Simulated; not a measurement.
# S2Cl8Tb4, a composed functional: a self-consistent calculation at fixed positions

Program: an electronic-structure code (development build), plane waves with its own PAW datasets. The cell is a known structure type with other elements put in, then strained and with its atoms displaced. It was generated, and needn't be a real material.

## Input

Lengths are in Å, energies in eV and positions fractional. Keys for the starting density, mixing and convergence are left out.

```yaml
crystal:
  lattice:
    - [0.030441, 6.31816, -0.054803]
    - [7.686157, -3.122904, -0.015981]
    - [1.037111, 0.064272, -7.08391]
  atoms:
    - { symbol: S, position: [0.922807, 0.986527, 0.715931] }
    - { symbol: S, position: [0.088362, 0.039214, 0.303311] }
    - { symbol: Cl, position: [0.35629, 0.883125, 0.936455] }
    - { symbol: Cl, position: [0.44231, 0.160869, 0.590234] }
    - { symbol: Cl, position: [0.733816, 0.229384, 0.083751] }
    - { symbol: Cl, position: [0.562282, 0.893296, 0.408173] }
    - { symbol: Cl, position: [0.185241, 0.499498, 0.649763] }
    - { symbol: Cl, position: [0.724751, 0.561762, 0.777978] }
    - { symbol: Cl, position: [0.811044, 0.592127, 0.287672] }
    - { symbol: Cl, position: [0.365945, 0.506664, 0.160041] }
    - { symbol: Tb, position: [0.285962, 0.200609, 0.891388] }
    - { symbol: Tb, position: [0.06328, 0.778936, 0.564353] }
    - { symbol: Tb, position: [0.658674, 0.756013, 0.011169] }
    - { symbol: Tb, position: [0.917376, 0.233547, 0.431796] }
kpoints:
  mp_grid: { grid: [3, 3, 3], shift: [0.0, 0.5, 0.5] }
magnetization:
  spin_polarized: false
scf:
  occupations: { method: fermi_dirac }
  lower_state_search: "off"
hamiltonian:
  pseudopotentials: { kind: paw }
  xc: { exchange: { b88: 0.24, rpbe: 0.76 }, correlation: vwn5 }
basis:
  ecutwfc: 420
```

## Result

- Free energy: -50804.5694 eV per cell, -3628.8978 eV per atom (its zero depends on the PAW datasets)
- Energy extrapolated to zero smearing: -50804.0948 eV per cell
- Valence electrons: 144
- k-points at the start of the run: 14
- Spin: not polarised

Electrons near each atom are the smooth valence density's integral over a sphere (radii in Å: S 1.32, Cl 1.28, Tb 1.40). The spheres may overlap, only waves up to 11 Å⁻¹ are summed, and the values aren't ionic charges.

| Atom | Electrons |
|---|---|
| S 1 | 5.53 |
| S 2 | 5.39 |
| Cl 3 | 6.34 |
| Cl 4 | 6.35 |
| Cl 5 | 6.26 |
| Cl 6 | 6.24 |
| Cl 7 | 6.30 |
| Cl 8 | 6.37 |
| Cl 9 | 6.31 |
| Cl 10 | 6.39 |
| Tb 11 | 16.74 |
| Tb 12 | 16.86 |
| Tb 13 | 16.98 |
| Tb 14 | 16.78 |

Long-wave Fourier components of the smooth valence density, as its integral over the cell times exp(-iG·r), in electrons:

| h k l | d, Å | Re | Im |
|---|---|---|---|
| 0 1 0 | 7.614 | 11.3 | 2.48 |
| 0 0 1 | 7.077 | -3.84 | 8.23 |
| 1 0 0 | 5.849 | 9.36 | 2.30 |
| 1 -1 0 | 5.821 | 16.0 | -1.83 |
| 0 1 1 | 5.622 | -5.92 | 7.76 |
| 0 1 -1 | 4.834 | -1.36 | -0.05 |
| 1 0 1 | 4.681 | -18.1 | 1.12 |
| 1 -1 -1 | 4.591 | 6.27 | -3.94 |
| 1 -1 1 | 4.406 | 42.2 | 10.2 |
| 1 0 -1 | 4.354 | -52.1 | 1.44 |
| 1 1 0 | 3.970 | -11.1 | -10.3 |
| 1 -2 0 | 3.944 | -9.42 | -7.37 |
| 0 2 0 | 3.807 | -33.7 | -10.2 |
| 1 1 1 | 3.669 | -34.2 | -23.6 |

This state isn't known to be the ground state.
